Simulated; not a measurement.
# Ba2O6NH3Bi2Ni2Cl6, r2SCAN: a self-consistent calculation at fixed positions

Program: an electronic-structure code (development build), plane waves with its own PAW datasets. The cell is a stack of two films. It was generated, and needn't be a real material.

## Input

Lengths are in Å, energies in eV and positions fractional. Keys for the starting density, mixing and convergence are left out.

```yaml
crystal:
  lattice:
    - [8.736028, -0.216404, -0.166294]
    - [-2.784944, -6.296177, 0.087933]
    - [-0.160467, -0.041157, 8.152861]
  atoms:
    - { symbol: Ba, position: [0.198111, 0.500538, 0.028052] }
    - { symbol: Ba, position: [0.965198, 0.880037, 0.152484] }
    - { symbol: O, position: [0.590444, 0.302217, 0.325435] }
    - { symbol: O, position: [0.716615, 0.0896, 0.274121] }
    - { symbol: O, position: [0.857295, 0.413021, 0.208875] }
    - { symbol: "N", position: [0.726137, 0.269407, 0.271034] }
    - { symbol: O, position: [0.265368, 0.826559, 0.257105] }
    - { symbol: O, position: [0.181289, 0.276785, 0.282259] }
    - { symbol: O, position: [0.589577, 0.630017, 0.078419] }
    - { symbol: H, position: [0.368767, 0.951197, 0.202345] }
    - { symbol: H, position: [0.084008, 0.2943, 0.326775] }
    - { symbol: H, position: [0.590721, 0.510488, 0.095014] }
    - { symbol: Bi, position: [0.937787, 0.370533, 0.858211] }
    - { symbol: Bi, position: [0.533848, 0.673462, 0.752067] }
    - { symbol: Ni, position: [0.235058, 0.017613, 0.825961] }
    - { symbol: Ni, position: [0.997734, 0.895284, 0.533161] }
    - { symbol: Cl, position: [0.510981, 0.17825, 0.771894] }
    - { symbol: Cl, position: [0.193666, 0.782296, 0.591933] }
    - { symbol: Cl, position: [0.808304, 0.586541, 0.502964] }
    - { symbol: Cl, position: [0.928264, 0.865254, 0.834198] }
    - { symbol: Cl, position: [0.796002, 0.031864, 0.471952] }
    - { symbol: Cl, position: [0.178266, 0.217003, 0.593839] }
kpoints:
  mp_grid: { grid: [3, 3, 3], shift: [0.0, 0.0, 0.5] }
magnetization:
  spin_polarized: false
scf:
  occupations: { method: cold, width: 0.2676 }
  lower_state_search: "off"
hamiltonian:
  pseudopotentials: { kind: paw }
  xc: r2scan
basis:
  ecutwfc: 500
```

## Result

- Free energy: -58778.3245 eV per cell, -2671.7420 eV per atom (its zero depends on the PAW datasets)
- Energy extrapolated to zero smearing: -58778.3024 eV per cell
- Valence electrons: 172
- k-points at the start of the run: 14
- Spin: not polarised

Electrons near each atom are the smooth valence density's integral over a sphere (radii in Å: Ba 1.40, O 0.95, N 1.02, H 0.66, Bi 1.40, Ni 1.38, Cl 1.28). The spheres may overlap, only waves up to 11 Å⁻¹ are summed, and the values aren't ionic charges.

| Atom | Electrons |
|---|---|
| Ba 1 | 7.55 |
| Ba 2 | 7.39 |
| O 3 | 5.69 |
| O 4 | 6.14 |
| O 5 | 5.87 |
| N 6 | 6.41 |
| O 7 | 5.62 |
| O 8 | 5.76 |
| O 9 | 5.84 |
| H 10 | 0.81 |
| H 11 | 1.02 |
| H 12 | 1.48 |
| Bi 13 | 12.86 |
| Bi 14 | 12.46 |
| Ni 15 | 17.28 |
| Ni 16 | 17.90 |
| Cl 17 | 6.15 |
| Cl 18 | 6.24 |
| Cl 19 | 6.24 |
| Cl 20 | 6.31 |
| Cl 21 | 6.37 |
| Cl 22 | 6.22 |

Long-wave Fourier components of the smooth valence density, as its integral over the cell times exp(-iG·r), in electrons:

| h k l | d, Å | Re | Im |
|---|---|---|---|
| 0 0 1 | 8.148 | -5.07 | 14.6 |
| 1 0 0 | 8.074 | 30.4 | -2.43 |
| 0 1 0 | 6.363 | 18.1 | 4.04 |
| 1 -1 0 | 6.300 | 12.6 | -19.7 |
| 1 0 -1 | 5.827 | -29.1 | -8.58 |
| 1 0 1 | 5.647 | 8.48 | -7.82 |
| 1 -1 -1 | 5.073 | -19.9 | -3.62 |
| 0 1 1 | 5.043 | -30.8 | 4.65 |
| 0 1 -1 | 4.987 | -6.33 | -16.4 |
| 1 -1 1 | 4.900 | -3.05 | 24.7 |
| 1 1 0 | 4.269 | 19.7 | -15.4 |
| 2 -1 0 | 4.212 | -4.86 | -16.3 |
| 0 0 2 | 4.074 | -21.6 | 9.81 |
| 2 0 0 | 4.037 | -1.86 | -9.30 |

This state isn't known to be the ground state.
